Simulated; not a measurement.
# Cd6Ta2, PBE: a self-consistent calculation at fixed positions

Program: an electronic-structure code (development build), plane waves with its own PAW datasets. The cell is a known structure type with other elements put in, then strained and with its atoms displaced. It was generated, and needn't be a real material.

## Input

Lengths are in Å, energies in eV and positions fractional. Keys for the starting density, mixing and convergence are left out.

```yaml
crystal:
  lattice:
    - [3.541268, 5.14988, -0.01545]
    - [3.492635, -5.116863, 0.063779]
    - [-0.032294, 0.035942, -4.709648]
  atoms:
    - { symbol: Cd, position: [0.299341, 0.110234, 0.792429] }
    - { symbol: Cd, position: [0.629622, 0.849577, 0.201968] }
    - { symbol: Cd, position: [0.143228, 0.37849, 0.26795] }
    - { symbol: Cd, position: [0.823911, 0.655173, 0.771976] }
    - { symbol: Ta, position: [0.294116, 0.594997, 0.709861] }
    - { symbol: Ta, position: [0.691296, 0.407133, 0.256674] }
    - { symbol: Cd, position: [0.819467, 0.179878, 0.743515] }
    - { symbol: Cd, position: [0.214158, 0.851106, 0.227038] }
kpoints:
  mp_grid: { grid: [3, 3, 4], shift: [0.5, 0.0, 0.5] }
magnetization:
  spin_polarized: false
scf:
  occupations: { method: fermi_dirac }
  lower_state_search: "off"
hamiltonian:
  pseudopotentials: { kind: paw }
  xc: pbe
basis:
  ecutwfc: 420
```

## Result

- Free energy: -69385.9168 eV per cell, -8673.2396 eV per atom (its zero depends on the PAW datasets)
- Energy extrapolated to zero smearing: -69385.8275 eV per cell
- Valence electrons: 146
- k-points at the start of the run: 18
- Spin: not polarised

Electrons near each atom are the smooth valence density's integral over a sphere (radii in Å: Cd 1.40, Ta 1.40). The spheres may overlap, only waves up to 11 Å⁻¹ are summed, and the values aren't ionic charges.

| Atom | Electrons |
|---|---|
| Cd 1 | 18.81 |
| Cd 2 | 18.86 |
| Cd 3 | 19.04 |
| Cd 4 | 18.92 |
| Ta 5 | 11.02 |
| Ta 6 | 10.92 |
| Cd 7 | 18.81 |
| Cd 8 | 18.94 |

Long-wave Fourier components of the smooth valence density, as its integral over the cell times exp(-iG·r), in electrons:

| h k l | d, Å | Re | Im |
|---|---|---|---|
| 1 0 0 | 5.828 | 6.11 | -3.55 |
| 0 1 0 | 5.776 | 1.73 | 3.82 |
| 1 -1 0 | 5.133 | -7.84 | 2.96 |
| 0 0 1 | 4.709 | 8.71 | -0.01 |
| 0 1 -1 | 3.686 | -6.51 | 2.33 |
| 1 0 -1 | 3.668 | 10.6 | -4.99 |
| 1 0 1 | 3.658 | -17.7 | 8.24 |
| 0 1 1 | 3.615 | 23.9 | 8.34 |
| 1 1 0 | 3.517 | -16.0 | -15.2 |
| 1 -1 1 | 3.497 | 20.4 | 1.52 |
| 1 -1 -1 | 3.443 | -14.8 | -14.1 |
| 2 -1 0 | 3.089 | -12.2 | 3.98 |
| 1 -2 0 | 3.065 | -16.6 | -10.3 |
| 2 0 0 | 2.914 | -52.8 | -4.30 |

This state isn't known to be the ground state.
